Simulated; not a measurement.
# Tl5I10Sc2Si2O7, PBEsol: a self-consistent calculation at fixed positions

Program: an electronic-structure code (development build), plane waves with its own PAW datasets. The cell is a stack of two films. It was generated, and needn't be a real material.

## Input

Lengths are in Å, energies in eV and positions fractional. Keys for the starting density, mixing and convergence are left out.

```yaml
crystal:
  lattice:
    - [5.541392, 0.003581, -0.0032]
    - [0.329484, -5.169481, 0.008836]
    - [-0.015397, -0.046445, 26.70794]
  atoms:
    - { symbol: Tl, position: [0.171515, 0.183656, 0.118747] }
    - { symbol: Tl, position: [0.711735, 0.658036, 0.281693] }
    - { symbol: Tl, position: [0.159226, 0.149498, 0.44559] }
    - { symbol: Tl, position: [0.706199, 0.651512, 0.600052] }
    - { symbol: Tl, position: [0.191972, 0.140669, 0.762455] }
    - { symbol: I, position: [0.170265, 0.656336, 0.038314] }
    - { symbol: I, position: [0.692213, 0.143621, 0.206985] }
    - { symbol: I, position: [0.207025, 0.639016, 0.36161] }
    - { symbol: I, position: [0.69693, 0.181963, 0.532725] }
    - { symbol: I, position: [0.190807, 0.642417, 0.685309] }
    - { symbol: I, position: [0.694893, 0.126534, 0.033465] }
    - { symbol: I, position: [0.170499, 0.636419, 0.200429] }
    - { symbol: I, position: [0.670741, 0.176475, 0.358941] }
    - { symbol: I, position: [0.170002, 0.638605, 0.530954] }
    - { symbol: I, position: [0.660087, 0.094158, 0.67819] }
    - { symbol: Sc, position: [0.148781, 0.693554, 0.939688] }
    - { symbol: Sc, position: [0.670599, 0.566373, 0.875605] }
    - { symbol: Si, position: [0.207813, 0.134926, 0.86163] }
    - { symbol: Si, position: [0.638354, 0.130081, 0.958487] }
    - { symbol: O, position: [0.048278, 0.014181, 0.818083] }
    - { symbol: O, position: [0.355855, 0.889907, 0.89032] }
    - { symbol: O, position: [0.515056, 0.399225, 0.929511] }
    - { symbol: O, position: [0.439136, 0.327736, 0.842943] }
    - { symbol: O, position: [0.740853, 0.899572, 0.924343] }
    - { symbol: O, position: [0.396905, 0.952992, 0.982963] }
    - { symbol: O, position: [0.045174, 0.364231, 0.892391] }
kpoints:
  mp_grid: { grid: [3, 4, 1], shift: [0.5, 0.5, 0.0] }
magnetization:
  spin_polarized: false
scf:
  occupations: { method: fermi_dirac, width: 0.0526 }
  lower_state_search: "off"
hamiltonian:
  pseudopotentials: { kind: paw }
  xc: pbesol
basis:
  ecutwfc: 420
```

## Result

- Free energy: -140199.8200 eV per cell, -5392.3008 eV per atom (its zero depends on the PAW datasets)
- Energy extrapolated to zero smearing: -140199.7263 eV per cell
- Valence electrons: 307
- k-points at the start of the run: 6
- Spin: not polarised

Electrons near each atom are the smooth valence density's integral over a sphere (radii in Å: Tl 1.40, I 1.40, Sc 1.40, Si 1.40, O 0.95). The spheres may overlap, only waves up to 11 Å⁻¹ are summed, and the values aren't ionic charges.

| Atom | Electrons |
|---|---|
| Tl 1 | 11.16 |
| Tl 2 | 11.18 |
| Tl 3 | 11.15 |
| Tl 4 | 11.19 |
| Tl 5 | 11.62 |
| I 6 | 15.14 |
| I 7 | 15.01 |
| I 8 | 15.00 |
| I 9 | 15.03 |
| I 10 | 14.99 |
| I 11 | 15.43 |
| I 12 | 15.01 |
| I 13 | 14.99 |
| I 14 | 15.03 |
| I 15 | 15.01 |
| Sc 16 | 9.61 |
| Sc 17 | 9.84 |
| Si 18 | 6.70 |
| Si 19 | 6.29 |
| O 20 | 5.91 |
| O 21 | 5.80 |
| O 22 | 5.79 |
| O 23 | 5.71 |
| O 24 | 5.80 |
| O 25 | 5.67 |
| O 26 | 5.76 |

Long-wave Fourier components of the smooth valence density, as its integral over the cell times exp(-iG·r), in electrons:

| h k l | d, Å | Re | Im |
|---|---|---|---|
| 0 0 1 | 26.708 | 15.1 | 5.88 |
| 0 0 2 | 13.354 | 15.1 | 7.98 |
| 0 0 3 | 8.903 | 14.4 | 27.7 |
| 0 0 4 | 6.677 | -3.38 | 11.9 |
| 1 0 0 | 5.530 | 1.11 | -14.4 |
| 1 0 -1 | 5.417 | -11.9 | -9.10 |
| 1 0 1 | 5.414 | 5.50 | -18.7 |
| 0 0 5 | 5.342 | -8.14 | 8.11 |
| 0 1 0 | 5.170 | 4.68 | -4.43 |
| 1 0 -2 | 5.112 | -7.57 | 4.27 |
| 1 0 2 | 5.107 | 7.82 | -12.2 |
| 0 1 1 | 5.079 | 8.90 | 7.70 |
| 0 1 -1 | 5.072 | 9.74 | -5.45 |
| 0 1 2 | 4.827 | 5.77 | -1.56 |

This state isn't known to be the ground state.
